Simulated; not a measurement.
# Br6Ir2, PBE0: a self-consistent calculation at fixed positions

Program: an electronic-structure code (development build), plane waves with its own PAW datasets. The cell is strained, with displaced atoms. It was generated, and needn't be a real material.

## Input

Lengths are in Å, energies in eV and positions fractional. Keys for the starting density, mixing and convergence are left out.

```yaml
crystal:
  lattice:
    - [6.299981, 0.125438, 0.053498]
    - [3.040681, -5.583742, -0.089844]
    - [1.981688, -0.087065, -5.929107]
  atoms:
    - { symbol: Br, position: [0.396383, 0.648841, 0.227183] }
    - { symbol: Br, position: [0.892848, 0.671881, 0.803427] }
    - { symbol: Br, position: [0.539323, 0.365919, 0.762231] }
    - { symbol: Br, position: [0.098656, 0.302997, 0.192133] }
    - { symbol: Ir, position: [0.139632, 0.593296, 0.044037] }
    - { symbol: Ir, position: [0.857939, 0.331652, 0.976134] }
    - { symbol: Br, position: [0.258553, 0.983512, 0.702758] }
    - { symbol: Br, position: [0.782432, 0.032598, 0.168711] }
kpoints:
  mp_grid: { grid: [2, 2, 2], shift: [0, 0, 0] }
magnetization:
  spin_polarized: false
scf:
  occupations: { method: cold, width: 0.0398 }
hamiltonian:
  pseudopotentials: { kind: paw }
  xc: pbe0
basis:
  ecutwfc: 420
```

## Result

The hybrid ran on the mesh above. Its free energy and density were then corrected to a 4×3×3 mesh, by adding the change that a PBE run showed between the two meshes.

- Free energy: -40575.4961 eV per cell, -5071.9370 eV per atom (its zero depends on the PAW datasets)
- Valence electrons: 76
- k-points at the start of the run: 8
- Spin: not polarised

Electrons near each atom are the smooth valence density's integral over a sphere (radii in Å: Br 1.40, Ir 1.40). The spheres may overlap, only waves up to 11 Å⁻¹ are summed, and the values aren't ionic charges.

| Atom | Electrons |
|---|---|
| Br 1 | 6.12 |
| Br 2 | 6.45 |
| Br 3 | 6.10 |
| Br 4 | 7.11 |
| Ir 5 | 16.51 |
| Ir 6 | 16.28 |
| Br 7 | 5.98 |
| Br 8 | 6.38 |

Long-wave Fourier components of the smooth valence density, as the integral over the cell of the density times exp(-iG·r), in electrons:

| h k l | d, Å | Re | Im |
|---|---|---|---|
| 0 0 1 | 5.942 | 34.5 | -1.10 |
| 0 1 0 | 5.639 | -19.3 | -5.16 |
| 1 0 0 | 5.402 | 17.7 | -1.72 |
| 1 1 0 | 5.181 | 6.26 | 0.99 |
| 1 0 1 | 4.642 | 13.6 | 0.70 |
| 1 1 1 | 4.617 | 7.95 | 2.18 |
| 0 1 1 | 4.178 | -15.6 | -3.18 |
| 0 1 -1 | 4.008 | -18.3 | -5.99 |
| 1 0 -1 | 3.563 | 19.9 | 5.50 |
| 1 1 -1 | 3.445 | -2.62 | 3.70 |
| 1 -1 0 | 3.259 | -18.5 | 5.19 |
| 1 2 0 | 3.114 | -14.7 | -8.48 |
| 2 1 1 | 3.085 | 18.1 | 3.28 |
| 1 -1 1 | 3.032 | -1.95 | 8.89 |

This state isn't known to be the ground state.
